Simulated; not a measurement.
# Tl4P4Ca2, r2SCAN: a self-consistent calculation at fixed positions

Program: an electronic-structure code (development build), plane waves with its own PAW datasets. The cell is a known structure type with other elements put in, then strained and with its atoms displaced. It was generated, and needn't be a real material.

## Input

Lengths are in Å, energies in eV and positions fractional. Keys for the starting density, mixing and convergence are left out.

```yaml
crystal:
  lattice:
    - [4.078108, 0.086267, -0.024178]
    - [-1.964344, 3.578873, 0.017272]
    - [-0.103316, 0.025576, 18.223839]
  atoms:
    - { symbol: Tl, position: [0.263132, 0.648519, 0.165239] }
    - { symbol: Tl, position: [0.585901, 0.306176, 0.673024] }
    - { symbol: Tl, position: [0.360055, 0.694818, 0.333052] }
    - { symbol: Tl, position: [0.673525, 0.36, 0.825789] }
    - { symbol: P, position: [0.401595, 0.637332, 0.590002] }
    - { symbol: P, position: [0.672501, 0.328667, 0.103246] }
    - { symbol: P, position: [0.304517, 0.733945, 0.902681] }
    - { symbol: P, position: [0.751512, 0.412475, 0.388872] }
    - { symbol: Ca, position: [0.036778, 0.02372, 0.00133] }
    - { symbol: Ca, position: [0.092688, 0.092764, 0.514771] }
kpoints:
  mp_grid: { grid: [5, 5, 1], shift: [0.5, 0.5, 0.5] }
magnetization:
  spin_polarized: false
scf:
  occupations: { method: fermi_dirac, width: 0.0234 }
  lower_state_search: "off"
hamiltonian:
  pseudopotentials: { kind: paw }
  xc: r2scan
basis:
  ecutwfc: 500
```

## Result

- Free energy: -52516.7187 eV per cell, -5251.6719 eV per atom (its zero depends on the PAW datasets)
- Energy extrapolated to zero smearing: -52516.7175 eV per cell
- Valence electrons: 92
- k-points at the start of the run: 13
- Spin: not polarised

Electrons near each atom are the smooth valence density's integral over a sphere (radii in Å: Tl 1.40, P 1.39, Ca 1.40). The spheres may overlap, only waves up to 11 Å⁻¹ are summed, and the values aren't ionic charges.

| Atom | Electrons |
|---|---|
| Tl 1 | 11.37 |
| Tl 2 | 11.38 |
| Tl 3 | 11.38 |
| Tl 4 | 11.29 |
| P 5 | 4.69 |
| P 6 | 4.56 |
| P 7 | 4.43 |
| P 8 | 4.51 |
| Ca 9 | 8.43 |
| Ca 10 | 8.52 |

Long-wave Fourier components of the smooth valence density, as its integral over the cell times exp(-iG·r), in electrons:

| h k l | d, Å | Re | Im |
|---|---|---|---|
| 0 0 1 | 18.223 | 0.11 | 0.70 |
| 0 0 2 | 9.111 | -1.98 | -1.80 |
| 0 0 3 | 6.074 | 0.31 | -0.29 |
| 0 0 4 | 4.556 | -12.7 | -4.32 |
| 0 0 5 | 3.645 | 0.31 | 7.00 |
| 0 1 0 | 3.620 | -9.51 | -3.22 |
| 1 0 0 | 3.616 | -9.41 | -7.00 |
| 1 0 -1 | 3.553 | 21.8 | 6.36 |
| 0 1 1 | 3.552 | 21.0 | 3.31 |
| 0 1 -1 | 3.548 | -19.5 | 1.42 |
| 1 0 1 | 3.541 | -12.3 | -3.30 |
| 1 -1 0 | 3.489 | -6.78 | -4.14 |
| 1 -1 -1 | 3.434 | -23.1 | -7.85 |
| 1 -1 1 | 3.420 | 15.6 | 3.27 |

This state isn't known to be the ground state.
